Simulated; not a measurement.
# Eu2Au2, PBE: a self-consistent calculation at fixed positions

Program: an electronic-structure code (development build), plane waves with its own PAW datasets. The cell is a known structure type with other elements put in, at an estimated volume. It was generated, and needn't be a real material.

## Input

Lengths are in Å, energies in eV and positions fractional. Keys for the starting density, mixing and convergence are left out.

```yaml
crystal:
  lattice:
    - [3.72998436, 3.72998436, 0.0]
    - [3.72998436, -3.72998436, 0.0]
    - [0.0, 0.0, 3.72998436]
  atoms:
    - { symbol: Eu, position: [0.0, 0.5, 0.5], spin: 7, spin_axis: [-0.72749, 0.57791, 0.36983] }
    - { symbol: Eu, position: [0.5, 0.0, 0.5], spin: 7, spin_axis: [-0.92653, -0.07019, 0.36963] }
    - { symbol: Au, position: [0.0, 0.0, 0.0] }
    - { symbol: Au, position: [0.5, 0.5, 0.0] }
kpoints:
  mp_grid: { grid: [4, 4, 5], shift: [0.0, 0.0, 0.5] }
magnetization:
  noncollinear: true
  spin_orbit: false
scf:
  occupations: { method: fermi_dirac }
hamiltonian:
  pseudopotentials: { kind: paw }
  xc: pbe
basis:
  ecutwfc: 420
```

## Result

- Free energy: -43834.9453 eV per cell, -10958.7363 eV per atom (its zero depends on the PAW datasets)
- Energy extrapolated to zero smearing: -43834.8533 eV per cell
- Valence electrons: 72
- k-points at the start of the run: 18
- Spin: spinor wavefunctions
- Total spin moment of the cell: about (-12.2, 3.8, 5.5) μB

Electrons near each atom are the smooth valence density's integral over a sphere (radii in Å: Eu 1.40, Au 1.40). The spheres may overlap, only waves up to 11 Å⁻¹ are summed, and the values aren't ionic charges. The spin moments are the program's own, under a smooth weight round each atom that overlaps its neighbours', so an atom can show some of a neighbour's spin and they needn't add up to the total.

| Atom | Electrons | Spin moment (x, y, z), μB |
|---|---|---|
| Eu 1 | 14.79 | -5.19, 2.81, 2.48 |
| Eu 2 | 14.79 | -5.88, 0.58, 2.48 |
| Au 3 | 17.83 | -0.02, 0.01, 0.01 |
| Au 4 | 17.83 | -0.02, 0.01, 0.01 |

Long-wave Fourier components of the smooth valence density, as the integral over the cell of the density times exp(-iG·r), in electrons:

| h k l | d, Å | Re | Im |
|---|---|---|---|
| 0 0 1 | 3.730 | 4.78 | 0.00 |
| 1 1 0 | 3.730 | 4.75 | 0.00 |
| 1 -1 0 | 3.730 | 4.75 | 0.00 |
| 0 2 0 | 2.638 | 37.8 | 0.00 |
| 1 1 1 | 2.638 | 37.8 | 0.00 |
| 1 1 -1 | 2.638 | 37.8 | 0.00 |
| 1 -1 1 | 2.638 | 37.8 | 0.00 |
| 1 -1 -1 | 2.638 | 37.8 | 0.00 |
| 2 0 0 | 2.638 | 37.8 | 0.00 |
| 0 2 1 | 2.154 | 2.15 | 0.00 |
| 0 2 -1 | 2.154 | 2.15 | 0.00 |
| 2 0 1 | 2.154 | 2.15 | 0.00 |
| 2 0 -1 | 2.154 | 2.15 | 0.00 |
| 0 0 2 | 1.865 | 23.0 | 0.00 |

This state isn't known to be the ground state.
